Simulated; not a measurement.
# H, PBE: a self-consistent calculation at fixed positions

Program: an electronic-structure code (development build), plane waves with its own PAW datasets. The system is an isolated atom, molecule or cluster in a periodic box.

## Input

Lengths are in Å, energies in eV and positions fractional. Keys for the starting density, mixing and convergence are left out.

```yaml
crystal:
  lattice:
    - [10.211555, 0.0, 0.0]
    - [0.0, 10.211555, 0.0]
    - [0.0, 0.0, 10.211555]
  atoms:
    - { symbol: H, position: [0.5, 0.5, 0.5], spin: 1.0 }
kpoints:
  mp_grid: { grid: [1, 1, 1], shift: [0.0, 0.0, 0.0] }
magnetization:
  spin_polarized: true
scf:
  occupations: { method: gaussian, width: 0.0395 }
hamiltonian:
  pseudopotentials: { kind: paw }
  xc: pbe
basis:
  ecutwfc: 420
```

## Result

- Free energy: -13.6034 eV per cell, -13.6034 eV per atom (its zero depends on the PAW datasets)
- Energy extrapolated to zero smearing: -13.6034 eV per cell
- Valence electrons: 1
- k-points at the start of the run: 1
- Spin: collinear
- Total spin moment of the cell: about 1.0 μB

Electrons near each atom are the smooth valence density's integral over a sphere (radii in Å: H 0.66). The spheres may overlap, only waves up to 11 Å⁻¹ are summed, and the values aren't ionic charges. The spin moments are the program's own, from other spheres that don't overlap.

| Atom | Electrons | Spin moment, μB |
|---|---|---|
| H 1 | 0.45 | 1.00 |

Long-wave Fourier components of the smooth valence density, as its integral over the cell times exp(-iG·r), in electrons:

| h k l | d, Å | Re | Im |
|---|---|---|---|
| 0 0 1 | 10.212 | -0.94 | 0.00 |
| 0 1 0 | 10.212 | -0.94 | 0.00 |
| 1 0 0 | 10.212 | -0.94 | 0.00 |
| 0 1 1 | 7.221 | 0.90 | 0.00 |
| 0 1 -1 | 7.221 | 0.90 | 0.00 |
| 1 0 1 | 7.221 | 0.90 | 0.00 |
| 1 0 -1 | 7.221 | 0.90 | 0.00 |
| 1 1 0 | 7.221 | 0.90 | 0.00 |
| 1 -1 0 | 7.221 | 0.90 | 0.00 |
| 1 1 1 | 5.896 | -0.85 | 0.00 |
| 1 1 -1 | 5.896 | -0.85 | 0.00 |
| 1 -1 1 | 5.896 | -0.85 | 0.00 |
| 1 -1 -1 | 5.896 | -0.85 | 0.00 |
| 0 0 2 | 5.106 | 0.81 | 0.00 |

This state isn't known to be the ground state.
